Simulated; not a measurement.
# Cl3BrSi2H8C2, PBEsol: a self-consistent calculation at fixed positions

Program: an electronic-structure code (development build), plane waves with its own PAW datasets. The cell is a crystal's, with a point defect. It was generated, and needn't be a real material.

## Input

Lengths are in Å, energies in eV and positions fractional. Keys for the starting density, mixing and convergence are left out.

```yaml
crystal:
  lattice:
    - [5.987414, -0.011669, 0.021857]
    - [-2.89955, 5.726861, -0.011677]
    - [-0.837362, -2.636537, 7.731974]
  atoms:
    - { symbol: Cl, position: [0.959015, 0.846411, 0.166211] }
    - { symbol: Br, position: [0.033916, 0.160242, 0.834162] }
    - { symbol: Cl, position: [0.466929, 0.681469, 0.336423] }
    - { symbol: Cl, position: [0.528953, 0.326712, 0.674047] }
    - { symbol: Si, position: [0.778728, 0.625918, 0.312122] }
    - { symbol: Si, position: [0.204119, 0.368816, 0.688446] }
    - { symbol: H, position: [0.94035, 0.713626, 0.46273] }
    - { symbol: H, position: [0.06181, 0.271549, 0.530803] }
    - { symbol: C, position: [0.679539, 0.299217, 0.191034] }
    - { symbol: C, position: [0.335452, 0.70998, 0.804902] }
    - { symbol: H, position: [0.539637, 0.236398, 0.064602] }
    - { symbol: H, position: [0.448775, 0.753244, 0.937576] }
    - { symbol: H, position: [0.588918, 0.203966, 0.272394] }
    - { symbol: H, position: [0.434537, 0.804971, 0.736462] }
    - { symbol: H, position: [0.840987, 0.289327, 0.166274] }
    - { symbol: H, position: [0.14971, 0.706142, 0.827578] }
kpoints:
  mp_grid: { grid: [4, 4, 3], shift: [0.5, 0.0, 0.0] }
magnetization:
  spin_polarized: false
scf:
  occupations: { method: fermi_dirac }
  lower_state_search: "off"
hamiltonian:
  pseudopotentials: { kind: paw }
  xc: pbesol
basis:
  ecutwfc: 420
```

## Result

- Free energy: -7786.1461 eV per cell, -486.6341 eV per atom (its zero depends on the PAW datasets)
- Energy extrapolated to zero smearing: -7786.1461 eV per cell
- Valence electrons: 52
- k-points at the start of the run: 24
- Spin: not polarised

Electrons near each atom are the smooth valence density's integral over a sphere (radii in Å: Cl 1.28, Br 1.40, Si 1.40, H 0.66, C 1.06). The spheres may overlap, only waves up to 11 Å⁻¹ are summed, and the values aren't ionic charges.

| Atom | Electrons |
|---|---|
| Cl 1 | 6.28 |
| Br 2 | 6.31 |
| Cl 3 | 6.27 |
| Cl 4 | 6.28 |
| Si 5 | 4.43 |
| Si 6 | 4.62 |
| H 7 | 0.83 |
| H 8 | 0.83 |
| C 9 | 4.60 |
| C 10 | 4.54 |
| H 11 | 0.81 |
| H 12 | 0.81 |
| H 13 | 0.92 |
| H 14 | 1.02 |
| H 15 | 0.93 |
| H 16 | 0.80 |

Long-wave Fourier components of the smooth valence density, as its integral over the cell times exp(-iG·r), in electrons:

| h k l | d, Å | Re | Im |
|---|---|---|---|
| 0 0 1 | 7.734 | 0.82 | 0.06 |
| 0 1 0 | 5.415 | -4.52 | 0.22 |
| 0 1 -1 | 5.315 | -4.39 | 0.19 |
| 1 -1 0 | 5.260 | 5.65 | 0.39 |
| 1 0 0 | 5.180 | -3.10 | 0.43 |
| 1 0 -1 | 4.880 | -5.97 | 0.97 |
| 1 -1 1 | 4.498 | -7.88 | -0.49 |
| 1 -1 -1 | 4.215 | 4.26 | -0.20 |
| 1 0 1 | 3.893 | 15.6 | -0.39 |
| 0 1 1 | 3.885 | 12.3 | -0.55 |
| 0 0 2 | 3.867 | -15.9 | -0.19 |
| 0 1 -2 | 3.776 | 10.8 | 0.38 |
| 1 0 -2 | 3.532 | -1.91 | 0.57 |
| 1 1 -1 | 3.229 | 1.49 | 0.70 |

This state isn't known to be the ground state.
